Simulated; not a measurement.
# Na2S, PBE: a self-consistent calculation at fixed positions

Program: an electronic-structure code (development build), plane waves with its own PAW datasets. The cell matches entry 9009064 of the Crystallography Open Database, at 0.979 times its volume per atom.

## Input

Lengths are in Å, energies in eV and positions fractional. Keys for the starting density, mixing and convergence are left out.

```yaml
crystal:
  lattice:
    - [0.0, 3.23978474, 3.23978474]
    - [3.23978474, 0.0, 3.23978474]
    - [3.23978474, 3.23978474, 0.0]
  atoms:
    - { symbol: Na, position: [0.25, 0.25, 0.25] }
    - { symbol: Na, position: [0.75, 0.75, 0.75] }
    - { symbol: S, position: [0.0, 0.0, 0.0] }
kpoints:
  mp_grid: { grid: [5, 5, 5], shift: [0.0, 0.0, 0.0] }
magnetization:
  spin_polarized: false
scf:
  occupations: { method: methfessel_paxton, width: 0.015 }
  lower_state_search: "off"
hamiltonian:
  pseudopotentials: { kind: paw }
  xc: pbe
basis:
  ecutwfc: 420
```

## Result

- Free energy: -3878.1318 eV per cell, -1292.7106 eV per atom (its zero depends on the PAW datasets)
- Energy extrapolated to zero smearing: -3878.1318 eV per cell
- Valence electrons: 24
- k-points at the start of the run: 10
- Spin: not polarised

Electrons near each atom are the smooth valence density's integral over a sphere (radii in Å: Na 1.40, S 1.32). The spheres may overlap, only waves up to 11 Å⁻¹ are summed, and the values aren't ionic charges.

| Atom | Electrons |
|---|---|
| Na 1 | 8.33 |
| Na 2 | 8.33 |
| S 3 | 5.33 |

Long-wave Fourier components of the smooth valence density, as its integral over the cell times exp(-iG·r), in electrons:

| h k l | d, Å | Re | Im |
|---|---|---|---|
| 0 1 0 | 3.741 | 3.76 | 0.00 |
| 1 0 0 | 3.741 | 3.76 | 0.00 |
| 0 0 1 | 3.741 | 3.76 | 0.00 |
| 1 1 1 | 3.741 | 3.76 | 0.00 |
| 0 1 1 | 3.240 | -10.7 | 0.00 |
| 1 0 1 | 3.240 | -10.7 | 0.00 |
| 1 1 0 | 3.240 | -10.7 | 0.00 |
| 1 -1 0 | 2.291 | 13.0 | 0.00 |
| 0 1 -1 | 2.291 | 13.0 | 0.00 |
| 1 0 -1 | 2.291 | 13.0 | 0.00 |
| 1 2 1 | 2.291 | 13.0 | 0.00 |
| 2 1 1 | 2.291 | 13.0 | 0.00 |
| 1 1 2 | 2.291 | 13.0 | 0.00 |
| 1 2 0 | 1.954 | 0.62 | 0.00 |

This state isn't known to be the ground state.
